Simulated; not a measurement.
# Cr4Tl2C4, r2SCAN: a self-consistent calculation at fixed positions

Program: an electronic-structure code (development build), plane waves with its own PAW datasets. The cell is a slab in vacuum. It was generated, and needn't be a real material.

## Input

Lengths are in Å, energies in eV and positions fractional. Keys for the starting density, mixing and convergence are left out.

```yaml
crystal:
  lattice:
    - [3.218312, 0.0, 0.0]
    - [0.044954, -7.800408, 0.0]
    - [0.0, 0.0, 21.22558598]
  atoms:
    - { symbol: Cr, position: [0.375595, 0.898297, 0.4367625], spin: -3.0 }
    - { symbol: Cr, position: [0.321901, 0.399341, 0.59953991], spin: 3.0 }
    - { symbol: Cr, position: [0.295211, 0.02659, 0.58618959], spin: -3.0 }
    - { symbol: Cr, position: [0.266617, 0.587526, 0.45163194], spin: -3.0 }
    - { symbol: Tl, position: [0.872393, 0.723414, 0.57747102] }
    - { symbol: Tl, position: [0.824678, 0.237081, 0.48675511] }
    - { symbol: C, position: [0.796063, 0.749966, 0.41120221] }
    - { symbol: C, position: [0.288219, 0.252586, 0.40046009] }
    - { symbol: C, position: [0.796092, 0.983697, 0.52089338] }
    - { symbol: C, position: [0.913621, 0.488511, 0.5110237] }
kpoints:
  mp_grid: { grid: [6, 3, 1], shift: [0.0, 0.5, 0.0] }
magnetization:
  spin_polarized: true
scf:
  occupations: { method: fermi_dirac, width: 0.0121 }
hamiltonian:
  pseudopotentials: { kind: paw }
  xc: r2scan
efield:
  axis: 3
  dipole_correction: true
  amplitude: -0.103
basis:
  ecutwfc: 500
```

## Result

- Free energy: -37437.0850 eV per cell, -3743.7085 eV per atom (its zero depends on the PAW datasets)
- Energy extrapolated to zero smearing: -37437.0837 eV per cell
- Valence electrons: 98
- k-points at the start of the run: 10
- Spin: collinear
- Total spin moment of the cell: about -1.9 μB

Electrons near each atom are the smooth valence density's integral over a sphere (radii in Å: Cr 1.40, Tl 1.40, C 1.06). The spheres may overlap, only waves up to 11 Å⁻¹ are summed, and the values aren't ionic charges. The spin moments are the program's own, from other spheres that don't overlap.

| Atom | Electrons | Spin moment, μB |
|---|---|---|
| Cr 1 | 13.42 | -2.30 |
| Cr 2 | 12.85 | 3.65 |
| Cr 3 | 13.17 | -3.00 |
| Cr 4 | 13.51 | -2.21 |
| Tl 5 | 11.44 | 0.01 |
| Tl 6 | 11.70 | 0.04 |
| C 7 | 3.66 | 0.54 |
| C 8 | 3.17 | 1.20 |
| C 9 | 3.72 | 0.46 |
| C 10 | 3.84 | 0.17 |

Long-wave Fourier components of the smooth valence density, as its integral over the cell times exp(-iG·r), in electrons:

| h k l | d, Å | Re | Im |
|---|---|---|---|
| 0 0 1 | 21.226 | -87.6 | 7.02 |
| 0 0 2 | 10.613 | 60.3 | -9.91 |
| 0 1 0 | 7.800 | 0.61 | 4.73 |
| 0 1 1 | 7.322 | 3.42 | -5.33 |
| 0 1 -1 | 7.322 | -4.76 | -3.47 |
| 0 0 3 | 7.075 | -25.7 | 6.66 |
| 0 1 2 | 6.285 | -6.34 | 4.09 |
| 0 1 -2 | 6.285 | 7.60 | 2.32 |
| 0 0 4 | 5.306 | -4.99 | 1.76 |
| 0 1 3 | 5.241 | 7.86 | -0.20 |
| 0 1 -3 | 5.241 | -7.93 | -1.20 |
| 0 1 4 | 4.387 | -8.25 | -6.10 |
| 0 1 -4 | 4.387 | 5.42 | -0.44 |
| 0 0 5 | 4.245 | 24.3 | -12.3 |

This state isn't known to be the ground state.
